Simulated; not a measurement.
# Si2MgCuLu2, r2SCAN: a self-consistent calculation at fixed positions

Program: an electronic-structure code (development build), plane waves with its own PAW datasets. The cell is a crystal's, with a point defect. It was generated, and needn't be a real material.

## Input

Lengths are in Å, energies in eV and positions fractional. Keys for the starting density, mixing and convergence are left out.

```yaml
crystal:
  lattice:
    - [1.984779, 3.613863, -0.004647]
    - [-2.027087, 3.63829, -0.093383]
    - [0.151259, -0.096477, 6.787258]
  atoms:
    - { symbol: Si, position: [0.342044, 0.305817, 0.744547] }
    - { symbol: Si, position: [0.644618, 0.699011, 0.260464] }
    - { symbol: Mg, position: [0.310724, 0.358918, 0.251019] }
    - { symbol: Cu, position: [0.672843, 0.677282, 0.738113] }
    - { symbol: Lu, position: [0.996143, 0.009559, 0.002657] }
    - { symbol: Lu, position: [0.997064, 0.02574, 0.49794] }
kpoints:
  mp_grid: { grid: [5, 5, 3], shift: [0.5, 0.0, 0.5] }
magnetization:
  spin_polarized: false
scf:
  occupations: { method: fermi_dirac }
  lower_state_search: "off"
hamiltonian:
  pseudopotentials: { kind: paw }
  xc: r2scan
basis:
  ecutwfc: 500
```

## Result

- Free energy: -39325.2649 eV per cell, -6554.2108 eV per atom (its zero depends on the PAW datasets)
- Energy extrapolated to zero smearing: -39325.2270 eV per cell
- Valence electrons: 87
- k-points at the start of the run: 38
- Spin: not polarised

Electrons near each atom are the smooth valence density's integral over a sphere (radii in Å: Si 1.40, Mg 1.40, Cu 1.40, Lu 1.40). The spheres may overlap, only waves up to 11 Å⁻¹ are summed, and the values aren't ionic charges.

| Atom | Electrons |
|---|---|
| Si 1 | 3.67 |
| Si 2 | 3.76 |
| Mg 3 | 9.67 |
| Cu 4 | 18.97 |
| Lu 5 | 23.01 |
| Lu 6 | 23.11 |

Long-wave Fourier components of the smooth valence density, as its integral over the cell times exp(-iG·r), in electrons:

| h k l | d, Å | Re | Im |
|---|---|---|---|
| 0 0 1 | 6.780 | -1.73 | 8.04 |
| 1 1 0 | 3.625 | 22.8 | -9.48 |
| 0 1 0 | 3.525 | 24.5 | 3.98 |
| 1 0 0 | 3.492 | 25.4 | 7.44 |
| 0 0 2 | 3.390 | 10.9 | -2.22 |
| 1 1 -1 | 3.234 | -15.4 | 8.71 |
| 0 1 -1 | 3.196 | 17.3 | 3.34 |
| 1 1 1 | 3.161 | 17.1 | -3.02 |
| 1 0 1 | 3.137 | -17.2 | -5.51 |
| 1 0 -1 | 3.073 | 18.3 | 3.76 |
| 0 1 1 | 3.063 | -15.8 | -1.70 |
| 1 1 -2 | 2.510 | 43.4 | 1.25 |
| 0 1 -2 | 2.510 | 38.8 | -10.8 |
| 1 0 2 | 2.464 | 40.8 | -4.12 |

This state isn't known to be the ground state.
